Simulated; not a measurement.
# PIn, PBEsol: a self-consistent calculation at fixed positions

Program: an electronic-structure code (development build), plane waves with its own PAW datasets. The cell matches entry 1538565 of the Crystallography Open Database, at 0.976 times its volume per atom.

## Input

Lengths are in Å, energies in eV and positions fractional. Keys for the starting density, mixing and convergence are left out.

```yaml
crystal:
  lattice:
    - [0.0, 2.832408, 2.832408]
    - [2.832408, 0.0, 2.832408]
    - [2.832408, 2.832408, 0.0]
  atoms:
    - { symbol: P, position: [0.5, 0.5, 0.5] }
    - { symbol: In, position: [0.0, 0.0, 0.0] }
kpoints:
  mp_grid: { grid: [6, 6, 6], shift: [0.0, 0.0, 0.0] }
magnetization:
  spin_polarized: false
scf:
  occupations: { method: fermi_dirac }
  lower_state_search: "off"
hamiltonian:
  pseudopotentials: { kind: paw }
  xc: pbesol
basis:
  ecutwfc: 420
```

## Result

- Free energy: -6265.4265 eV per cell, -3132.7133 eV per atom (its zero depends on the PAW datasets)
- Energy extrapolated to zero smearing: -6265.4072 eV per cell
- Valence electrons: 18
- k-points at the start of the run: 16
- Spin: not polarised

Electrons near each atom are the smooth valence density's integral over a sphere (radii in Å: P 1.39, In 1.40). The spheres may overlap, only waves up to 11 Å⁻¹ are summed, and the values aren't ionic charges.

| Atom | Electrons |
|---|---|
| P 1 | 4.28 |
| In 2 | 11.35 |

Long-wave Fourier components of the smooth valence density, as its integral over the cell times exp(-iG·r), in electrons:

| h k l | d, Å | Re | Im |
|---|---|---|---|
| 0 0 1 | 3.271 | 5.98 | 0.00 |
| 0 1 0 | 3.271 | 5.98 | 0.00 |
| 1 0 0 | 3.271 | 5.98 | 0.00 |
| 1 1 1 | 3.271 | 5.98 | 0.00 |
| 0 1 1 | 2.832 | 8.63 | 0.00 |
| 1 0 1 | 2.832 | 8.63 | 0.00 |
| 1 1 0 | 2.832 | 8.63 | 0.00 |
| 1 2 1 | 2.003 | 5.05 | 0.00 |
| 2 1 1 | 2.003 | 5.05 | 0.00 |
| 0 1 -1 | 2.003 | 5.05 | 0.00 |
| 1 0 -1 | 2.003 | 5.05 | 0.00 |
| 1 1 2 | 2.003 | 5.05 | 0.00 |
| 1 -1 0 | 2.003 | 5.05 | 0.00 |
| 0 1 2 | 1.708 | 3.74 | 0.00 |

This state isn't known to be the ground state.
